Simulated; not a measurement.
# Ag6Se4K2, a composed functional: a self-consistent calculation at fixed positions

Program: an electronic-structure code (development build), plane waves with its own PAW datasets. The cell is a known structure type with other elements put in, then strained and with its atoms displaced. It was generated, and needn't be a real material.

## Input

Lengths are in Å, energies in eV and positions fractional. Keys for the starting density, mixing and convergence are left out.

```yaml
crystal:
  lattice:
    - [-0.056222, 4.318197, 0.010843]
    - [8.370731, -2.26533, -0.028672]
    - [3.619283, -0.065712, -7.929575]
  atoms:
    - { symbol: Ag, position: [0.059101, 0.106049, 0.610519] }
    - { symbol: Ag, position: [0.950461, 0.904688, 0.391026] }
    - { symbol: Se, position: [0.510626, 0.045176, 0.782238] }
    - { symbol: Se, position: [0.502872, 0.970279, 0.211805] }
    - { symbol: Ag, position: [0.616347, 0.166007, 0.362603] }
    - { symbol: Ag, position: [0.361761, 0.808903, 0.639292] }
    - { symbol: Ag, position: [0.714307, 0.373381, 0.559882] }
    - { symbol: Ag, position: [0.295865, 0.615585, 0.4524] }
    - { symbol: Se, position: [0.194796, 0.393082, 0.305902] }
    - { symbol: Se, position: [0.808641, 0.602464, 0.695665] }
    - { symbol: K, position: [0.157252, 0.275251, 0.948027] }
    - { symbol: K, position: [0.85701, 0.734659, 0.036621] }
kpoints:
  mp_grid: { grid: [4, 3, 3], shift: [0.0, 0.5, 0.5] }
magnetization:
  spin_polarized: false
scf:
  occupations: { method: fermi_dirac }
  lower_state_search: "off"
hamiltonian:
  pseudopotentials: { kind: paw }
  xc: { exchange: { slater: 0.43, rpw86: 0.57 }, correlation: lda }
basis:
  ecutwfc: 420
```

## Result

- Free energy: -70521.1489 eV per cell, -5876.7624 eV per atom (its zero depends on the PAW datasets)
- Energy extrapolated to zero smearing: -70521.1383 eV per cell
- Valence electrons: 196
- k-points at the start of the run: 19
- Spin: not polarised

Electrons near each atom are the smooth valence density's integral over a sphere (radii in Å: Ag 1.40, Se 1.40, K 1.40). The spheres may overlap, only waves up to 11 Å⁻¹ are summed, and the values aren't ionic charges.

| Atom | Electrons |
|---|---|
| Ag 1 | 18.17 |
| Ag 2 | 18.15 |
| Se 3 | 15.12 |
| Se 4 | 15.12 |
| Ag 5 | 18.15 |
| Ag 6 | 18.13 |
| Ag 7 | 18.11 |
| Ag 8 | 18.07 |
| Se 9 | 15.01 |
| Se 10 | 15.07 |
| K 11 | 7.81 |
| K 12 | 7.81 |

Long-wave Fourier components of the smooth valence density, as its integral over the cell times exp(-iG·r), in electrons:

| h k l | d, Å | Re | Im |
|---|---|---|---|
| 0 0 1 | 7.919 | -72.1 | 2.46 |
| 0 1 0 | 7.579 | 21.6 | -2.34 |
| 0 1 1 | 7.172 | -4.15 | -2.69 |
| 0 1 -1 | 4.599 | 12.7 | 3.89 |
| 0 1 2 | 4.329 | -7.52 | 4.24 |
| 1 -1 0 | 4.176 | -22.8 | 0.90 |
| 0 2 1 | 4.161 | 19.1 | -2.70 |
| 1 0 0 | 4.129 | -9.52 | -1.40 |
| 0 0 2 | 3.960 | -8.31 | -1.43 |
| 1 -1 -1 | 3.891 | -11.3 | -0.43 |
| 1 0 1 | 3.837 | -9.88 | 3.12 |
| 0 2 0 | 3.789 | 9.11 | -4.57 |
| 0 2 2 | 3.586 | -27.0 | 5.50 |
| 1 -1 1 | 3.523 | 30.1 | -2.71 |

This state isn't known to be the ground state.
